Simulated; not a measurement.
# Tm2Ge4, PBEsol: a self-consistent calculation at fixed positions

Program: an electronic-structure code (development build), plane waves with its own PAW datasets. The cell is a known structure type with other elements put in, at an estimated volume. It was generated, and needn't be a real material.

## Input

Lengths are in Å, energies in eV and positions fractional. Keys for the starting density, mixing and convergence are left out.

```yaml
crystal:
  lattice:
    - [0.0, 4.05165088, 0.0]
    - [4.05165088, 0.0, 0.0]
    - [2.02582493, 2.02582493, -7.01345511]
  atoms:
    - { symbol: Tm, position: [0.0, 0.0, 0.0] }
    - { symbol: Tm, position: [0.75, 0.25, 0.5] }
    - { symbol: Ge, position: [0.417, 0.417, 0.166] }
    - { symbol: Ge, position: [0.167, 0.667, 0.666] }
    - { symbol: Ge, position: [0.333, 0.833, 0.334] }
    - { symbol: Ge, position: [0.583, 0.583, 0.834] }
kpoints:
  mp_grid: { grid: [5, 5, 3], shift: [0.0, 0.0, 0.5] }
magnetization:
  spin_polarized: false
scf:
  occupations: { method: fermi_dirac, width: 0.0368 }
  lower_state_search: "off"
hamiltonian:
  pseudopotentials: { kind: paw }
  xc: pbesol
basis:
  ecutwfc: 420
```

## Result

- Free energy: -42607.3019 eV per cell, -7101.2170 eV per atom (its zero depends on the PAW datasets)
- Energy extrapolated to zero smearing: -42607.2428 eV per cell
- Valence electrons: 102
- k-points at the start of the run: 24
- Spin: not polarised

Electrons near each atom are the smooth valence density's integral over a sphere (radii in Å: Tm 1.40, Ge 1.40). The spheres may overlap, only waves up to 11 Å⁻¹ are summed, and the values aren't ionic charges.

| Atom | Electrons |
|---|---|
| Tm 1 | 20.93 |
| Tm 2 | 20.93 |
| Ge 3 | 13.29 |
| Ge 4 | 13.29 |
| Ge 5 | 13.29 |
| Ge 6 | 13.29 |

Long-wave Fourier components of the smooth valence density, as the integral over the cell of the density times exp(-iG·r), in electrons:

| h k l | d, Å | Re | Im |
|---|---|---|---|
| 0 1 0 | 3.893 | -1.11 | 1.11 |
| 1 0 0 | 3.893 | -1.11 | -1.11 |
| 0 1 1 | 3.893 | -1.11 | -1.11 |
| 1 0 1 | 3.893 | -1.11 | 1.11 |
| 0 0 2 | 3.507 | 13.5 | 0.00 |
| 0 1 2 | 3.062 | 15.8 | -15.8 |
| 1 0 2 | 3.062 | 15.8 | 15.8 |
| 0 1 -1 | 3.062 | 15.8 | 15.8 |
| 1 0 -1 | 3.062 | 15.8 | -15.8 |
| 1 -1 1 | 2.652 | 47.3 | 0.00 |
| 1 -1 -1 | 2.652 | 47.3 | 0.00 |
| 1 1 0 | 2.652 | 47.3 | 0.00 |
| 1 1 2 | 2.652 | 47.3 | 0.00 |
| 0 1 -2 | 2.307 | 27.3 | -27.3 |

This state isn't known to be the ground state. Spin polarisation was switched off, and a magnetic state may lie much lower.
